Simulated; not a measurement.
# Sb3Au, PBE: a self-consistent calculation at fixed positions

Program: an electronic-structure code (development build), plane waves with its own PAW datasets. The cell is strained, with displaced atoms. It was generated, and needn't be a real material.

## Input

Lengths are in Å, energies in eV and positions fractional. Keys for the starting density, mixing and convergence are left out.

```yaml
crystal:
  lattice:
    - [-2.992095, 2.953299, 3.046464]
    - [3.068031, -3.022673, 3.191774]
    - [3.035568, 3.066146, -3.115837]
  atoms:
    - { symbol: Sb, position: [0.011836, 0.523542, 0.494782] }
    - { symbol: Sb, position: [0.44684, 0.989962, 0.459906] }
    - { symbol: Sb, position: [0.522586, 0.544324, 0.052349] }
    - { symbol: Au, position: [0.027113, 0.033744, 0.027187] }
kpoints:
  mp_grid: { grid: [4, 4, 4], shift: [0.0, 0.5, 0.5] }
magnetization:
  spin_polarized: false
scf:
  occupations: { method: fermi_dirac }
  lower_state_search: "off"
hamiltonian:
  pseudopotentials: { kind: paw }
  xc: pbe
basis:
  ecutwfc: 420
```

## Result

- Free energy: -32602.4548 eV per cell, -8150.6137 eV per atom (its zero depends on the PAW datasets)
- Energy extrapolated to zero smearing: -32602.4211 eV per cell
- Valence electrons: 64
- k-points at the start of the run: 32
- Spin: not polarised

Electrons near each atom are the smooth valence density's integral over a sphere (radii in Å: Sb 1.40, Au 1.40). The spheres may overlap, only waves up to 11 Å⁻¹ are summed, and the values aren't ionic charges.

| Atom | Electrons |
|---|---|
| Sb 1 | 13.00 |
| Sb 2 | 13.04 |
| Sb 3 | 13.02 |
| Au 4 | 17.73 |

Long-wave Fourier components of the smooth valence density, as its integral over the cell times exp(-iG·r), in electrons:

| h k l | d, Å | Re | Im |
|---|---|---|---|
| 0 1 0 | 4.416 | 3.86 | 2.35 |
| 0 1 -1 | 4.381 | 3.66 | -1.09 |
| 0 0 1 | 4.317 | 3.20 | -9.31 |
| 1 0 -1 | 4.308 | 3.86 | 0.04 |
| 1 0 0 | 4.281 | 4.10 | -5.42 |
| 1 -1 0 | 4.253 | 3.95 | -1.67 |
| 1 1 -1 | 3.118 | 38.7 | -4.35 |
| 1 -1 -1 | 3.051 | 37.5 | 7.07 |
| 1 -1 1 | 3.009 | 36.7 | 2.10 |
| 0 2 -1 | 2.556 | 2.26 | -0.79 |
| 1 1 0 | 2.529 | 1.65 | -8.08 |
| 1 1 -2 | 2.526 | 2.37 | 4.39 |
| 0 1 1 | 2.518 | 3.22 | -2.60 |
| 1 -2 0 | 2.511 | 2.53 | -0.47 |

This state isn't known to be the ground state.
